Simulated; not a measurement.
# Ga2Ru2, a composed functional: a self-consistent calculation at fixed positions

Program: an electronic-structure code (development build), plane waves with its own PAW datasets. The cell is strained, with displaced atoms. It was generated, and needn't be a real material.

## Input

Lengths are in Å, energies in eV and positions fractional. Keys for the starting density, mixing and convergence are left out.

```yaml
crystal:
  lattice:
    - [5.704695, -0.048103, 0.016766]
    - [-0.024052, 2.899671, -0.014397]
    - [0.008383, -0.014397, 2.993116]
  atoms:
    - { symbol: Ga, position: [0.034296, 0.089231, 0.99999] }
    - { symbol: Ga, position: [0.457094, 0.022943, 0.002606] }
    - { symbol: Ru, position: [0.283252, 0.493181, 0.492672] }
    - { symbol: Ru, position: [0.758879, 0.509243, 0.524694] }
kpoints:
  mp_grid: { grid: [2, 4, 4], shift: [0, 0, 0] }
magnetization:
  spin_polarized: false
scf:
  occupations: { method: fermi_dirac }
hamiltonian:
  pseudopotentials: { kind: paw }
  xc:
    exchange: hjs_pbesol
    correlation: pbesol
    exx: { coeff: 0.305, omega: 0.198 }
basis:
  ecutwfc: 420
```

## Result

The hybrid ran on the mesh above. Its free energy and density were then corrected to a 3×6×6 mesh, by adding the change that a PBEsol run showed between the two meshes.

- Free energy: -19194.0716 eV per cell, -4798.5179 eV per atom (its zero depends on the PAW datasets)
- Valence electrons: 58
- k-points at the start of the run: 20
- Spin: not polarised

Electrons near each atom are the smooth valence density's integral over a sphere (radii in Å: Ga 1.40, Ru 1.40). The spheres may overlap, only waves up to 11 Å⁻¹ are summed, and the values aren't ionic charges.

| Atom | Electrons |
|---|---|
| Ga 1 | 12.83 |
| Ga 2 | 13.26 |
| Ru 3 | 16.04 |
| Ru 4 | 15.36 |

Long-wave Fourier components of the smooth valence density, as the integral over the cell of the density times exp(-iG·r), in electrons:

| h k l | d, Å | Re | Im |
|---|---|---|---|
| 1 0 0 | 5.704 | -1.96 | -5.26 |
| 0 0 1 | 2.993 | -1.13 | 0.90 |
| 0 1 0 | 2.899 | -2.46 | -5.97 |
| 2 0 0 | 2.852 | -2.02 | 5.70 |
| 1 0 1 | 2.656 | -0.35 | -3.80 |
| 1 0 -1 | 2.644 | 3.17 | -4.38 |
| 1 -1 0 | 2.602 | 2.34 | -0.74 |
| 1 1 0 | 2.567 | -1.92 | -6.89 |
| 0 1 -1 | 2.093 | 25.6 | -4.17 |
| 0 1 1 | 2.072 | 25.1 | -5.69 |
| 2 0 1 | 2.071 | 24.1 | -3.20 |
| 2 0 -1 | 2.059 | 23.8 | -1.64 |
| 2 -1 0 | 2.050 | 23.8 | 2.42 |
| 2 1 0 | 2.016 | 21.4 | -6.25 |

This state isn't known to be the ground state.
